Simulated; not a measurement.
# I2Lu, a composed functional: a self-consistent calculation at fixed positions

Program: an electronic-structure code (development build), plane waves with its own PAW datasets. The cell is disordered. It was generated, and needn't be a real material.

## Input

Lengths are in Å, energies in eV and positions fractional. Keys for the starting density, mixing and convergence are left out.

```yaml
crystal:
  lattice:
    - [4.576164, -0.057445, 0.078936]
    - [-0.118075, 4.494508, 0.792486]
    - [-0.258773, 0.011588, 5.014788]
  atoms:
    - { symbol: I, position: [0.774785, 0.717027, 0.693665] }
    - { symbol: I, position: [0.371083, 0.176479, 0.793864] }
    - { symbol: Lu, position: [0.920938, 0.294796, 0.254383] }
kpoints:
  mp_grid: { grid: [4, 4, 4], shift: [0.5, 0.0, 0.5] }
magnetization:
  spin_polarized: false
scf:
  occupations: { method: fermi_dirac, width: 0.0228 }
  lower_state_search: "off"
hamiltonian:
  pseudopotentials: { kind: paw }
  xc: { exchange: { b88: 0.8, rpw86: 0.2 }, correlation: vwn5 }
basis:
  ecutwfc: 420
```

## Result

- Free energy: -30062.2264 eV per cell, -10020.7421 eV per atom (its zero depends on the PAW datasets)
- Energy extrapolated to zero smearing: -30062.2248 eV per cell
- Valence electrons: 59
- k-points at the start of the run: 32
- Spin: not polarised

Electrons near each atom are the smooth valence density's integral over a sphere (radii in Å: I 1.40, Lu 1.40). The spheres may overlap, only waves up to 11 Å⁻¹ are summed, and the values aren't ionic charges.

| Atom | Electrons |
|---|---|
| I 1 | 15.26 |
| I 2 | 15.24 |
| Lu 3 | 22.66 |

Long-wave Fourier components of the smooth valence density, as its integral over the cell times exp(-iG·r), in electrons:

| h k l | d, Å | Re | Im |
|---|---|---|---|
| 0 0 1 | 4.940 | -1.61 | 5.11 |
| 1 0 0 | 4.572 | 11.0 | 13.2 |
| 0 1 0 | 4.491 | -2.52 | -18.5 |
| 0 1 1 | 3.659 | -16.4 | 1.59 |
| 1 0 -1 | 3.405 | -9.39 | 15.5 |
| 1 0 1 | 3.309 | 2.99 | -27.7 |
| 1 -1 0 | 3.253 | 1.35 | -1.37 |
| 1 1 0 | 3.158 | -17.0 | -14.7 |
| 0 1 -1 | 3.066 | 19.4 | -12.9 |
| 1 -1 -1 | 2.922 | -26.3 | -25.5 |
| 1 1 1 | 2.796 | -17.6 | -19.8 |
| 1 -1 1 | 2.549 | 20.0 | 19.8 |
| 1 1 -1 | 2.543 | 17.8 | 20.6 |
| 0 0 2 | 2.470 | -28.5 | -0.22 |

This state isn't known to be the ground state.
